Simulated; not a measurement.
# CrF11Ba2Pt, PBE: a self-consistent calculation at fixed positions

Program: an electronic-structure code (development build), plane waves with its own PAW datasets. The cell is a crystal's, with a point defect. It was generated, and needn't be a real material.

## Input

Lengths are in Å, energies in eV and positions fractional. Keys for the starting density, mixing and convergence are left out.

```yaml
crystal:
  lattice:
    - [-0.074514, 5.866422, 0.070418]
    - [5.958359, -0.074514, -0.007146]
    - [2.950832, 2.808164, -7.073661]
  atoms:
    - { symbol: Cr, position: [0.646219, 0.582219, 0.772482] }
    - { symbol: F, position: [0.620685, 0.593359, 0.251759] }
    - { symbol: F, position: [0.566525, 0.102936, 0.267768] }
    - { symbol: F, position: [0.184446, 0.156037, 0.241215] }
    - { symbol: F, position: [0.157207, 0.609285, 0.234331] }
    - { symbol: F, position: [0.422097, 0.839036, 0.752891] }
    - { symbol: F, position: [0.401916, 0.401491, 0.751326] }
    - { symbol: F, position: [0.882059, 0.408958, 0.756735] }
    - { symbol: F, position: [0.860618, 0.895695, 0.705802] }
    - { symbol: F, position: [0.285797, 0.255445, 0.485295] }
    - { symbol: F, position: [0.71806, 0.700848, 0.506397] }
    - { symbol: F, position: [0.500829, 0.484885, 0.013518] }
    - { symbol: Ba, position: [0.806529, 0.288892, 0.462272] }
    - { symbol: Ba, position: [0.241001, 0.76508, 0.52367] }
    - { symbol: Pt, position: [0.947944, 0.005883, 0.011529] }
kpoints:
  mp_grid: { grid: [4, 4, 3], shift: [0.0, 0.5, 0.5] }
magnetization:
  spin_polarized: false
scf:
  occupations: { method: fermi_dirac }
  lower_state_search: "off"
hamiltonian:
  pseudopotentials: { kind: paw }
  xc: pbe
basis:
  ecutwfc: 420
```

## Result

- Free energy: -36691.5950 eV per cell, -2446.1063 eV per atom (its zero depends on the PAW datasets)
- Energy extrapolated to zero smearing: -36691.2569 eV per cell
- Valence electrons: 129
- k-points at the start of the run: 24
- Spin: not polarised

Electrons near each atom are the smooth valence density's integral over a sphere (radii in Å: Cr 1.40, F 0.96, Ba 1.40, Pt 1.40). The spheres may overlap, only waves up to 11 Å⁻¹ are summed, and the values aren't ionic charges.

| Atom | Electrons |
|---|---|
| Cr 1 | 14.93 |
| F 2 | 6.54 |
| F 3 | 6.55 |
| F 4 | 6.53 |
| F 5 | 6.56 |
| F 6 | 6.66 |
| F 7 | 6.67 |
| F 8 | 6.73 |
| F 9 | 6.68 |
| F 10 | 6.56 |
| F 11 | 6.70 |
| F 12 | 6.60 |
| Ba 13 | 7.38 |
| Ba 14 | 7.39 |
| Pt 15 | 16.17 |

Long-wave Fourier components of the smooth valence density, as its integral over the cell times exp(-iG·r), in electrons:

| h k l | d, Å | Re | Im |
|---|---|---|---|
| 0 0 1 | 7.104 | -5.61 | 9.09 |
| 0 1 1 | 5.497 | -5.15 | -11.8 |
| 0 1 0 | 5.490 | -8.67 | 5.17 |
| 1 0 0 | 5.467 | -6.19 | 11.9 |
| 1 0 1 | 5.374 | -7.03 | -1.66 |
| 1 -1 0 | 4.232 | 31.1 | -0.39 |
| 1 1 1 | 4.127 | 31.9 | 9.88 |
| 1 0 -1 | 3.729 | 18.7 | 8.11 |
| 0 1 2 | 3.711 | 23.3 | -11.1 |
| 0 1 -1 | 3.704 | 16.9 | 8.70 |
| 1 -1 -1 | 3.667 | 15.1 | -3.08 |
| 1 0 2 | 3.641 | 14.1 | -8.04 |
| 1 -1 1 | 3.606 | 13.8 | 13.4 |
| 1 1 0 | 3.593 | 12.6 | -9.85 |

This state isn't known to be the ground state.
